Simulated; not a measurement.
# O7Zn2Ag4Ge2, r2SCAN: a self-consistent calculation at fixed positions

Program: an electronic-structure code (development build), plane waves with its own PAW datasets. The cell is a crystal's, with a point defect. It was generated, and needn't be a real material.

## Input

Lengths are in Å, energies in eV and positions fractional. Keys for the starting density, mixing and convergence are left out.

```yaml
crystal:
  lattice:
    - [6.963991, -0.19938, -0.013787]
    - [-0.156948, 5.776707, 0.085231]
    - [0.012434, 0.082909, 5.274874]
  atoms:
    - { symbol: O, position: [0.268752, 0.785947, 0.343918] }
    - { symbol: O, position: [0.780745, 0.23084, 0.820969] }
    - { symbol: Zn, position: [0.012605, 0.187445, 0.986422] }
    - { symbol: Zn, position: [0.514635, 0.813372, 0.51844] }
    - { symbol: O, position: [0.739495, 0.638897, 0.420481] }
    - { symbol: O, position: [0.539109, 0.108269, 0.400985] }
    - { symbol: O, position: [0.034899, 0.903915, 0.88966] }
    - { symbol: Ag, position: [0.749413, 0.684359, 0.007265] }
    - { symbol: Ag, position: [0.252981, 0.306834, 0.496617] }
    - { symbol: Ge, position: [0.261291, 0.687001, 0.009834] }
    - { symbol: Ge, position: [0.759625, 0.31997, 0.503295] }
    - { symbol: O, position: [0.919819, 0.183553, 0.334623] }
    - { symbol: O, position: [0.440416, 0.837283, 0.824889] }
    - { symbol: Ag, position: [0.496665, 0.194555, 0.018334] }
    - { symbol: Ag, position: [0.996356, 0.809212, 0.509698] }
kpoints:
  mp_grid: { grid: [3, 3, 4], shift: [0.0, 0.5, 0.5] }
magnetization:
  spin_polarized: false
scf:
  occupations: { method: fermi_dirac, width: 0.0233 }
  lower_state_search: "off"
hamiltonian:
  pseudopotentials: { kind: paw }
  xc: r2scan
total_charge: 2
basis:
  ecutwfc: 500
```

## Result

- Free energy: -49663.5880 eV per cell, -3310.9059 eV per atom (its zero depends on the PAW datasets)
- Energy extrapolated to zero smearing: -49663.5766 eV per cell
- Valence electrons: 168
- k-points at the start of the run: 18
- Spin: not polarised

Electrons near each atom are the smooth valence density's integral over a sphere (radii in Å: O 0.95, Zn 1.40, Ag 1.40, Ge 1.40). The spheres may overlap, only waves up to 11 Å⁻¹ are summed, and the values aren't ionic charges.

| Atom | Electrons |
|---|---|
| O 1 | 5.63 |
| O 2 | 5.74 |
| Zn 3 | 12.08 |
| Zn 4 | 12.65 |
| O 5 | 5.68 |
| O 6 | 5.68 |
| O 7 | 5.66 |
| Ag 8 | 17.80 |
| Ag 9 | 17.70 |
| Ge 10 | 13.38 |
| Ge 11 | 14.41 |
| O 12 | 5.77 |
| O 13 | 5.79 |
| Ag 14 | 17.91 |
| Ag 15 | 18.08 |

Long-wave Fourier components of the smooth valence density, as its integral over the cell times exp(-iG·r), in electrons:

| h k l | d, Å | Re | Im |
|---|---|---|---|
| 1 0 0 | 6.956 | -0.74 | 6.63 |
| 0 1 0 | 5.768 | 10.1 | 3.18 |
| 0 0 1 | 5.273 | -6.07 | -2.16 |
| 1 -1 0 | 4.567 | -1.18 | -10.6 |
| 1 1 0 | 4.323 | 1.66 | 0.49 |
| 1 0 1 | 4.205 | -9.36 | 4.44 |
| 1 0 -1 | 4.199 | -5.89 | 0.57 |
| 0 1 1 | 3.952 | -0.78 | 6.17 |
| 0 1 -1 | 3.834 | 4.48 | -0.17 |
| 1 -1 -1 | 3.492 | 1.58 | -1.29 |
| 2 0 0 | 3.478 | -1.88 | 6.71 |
| 1 -1 1 | 3.413 | -3.71 | -1.44 |
| 1 1 1 | 3.383 | 6.97 | 1.76 |
| 1 1 -1 | 3.305 | 1.62 | -5.61 |

This state isn't known to be the ground state.
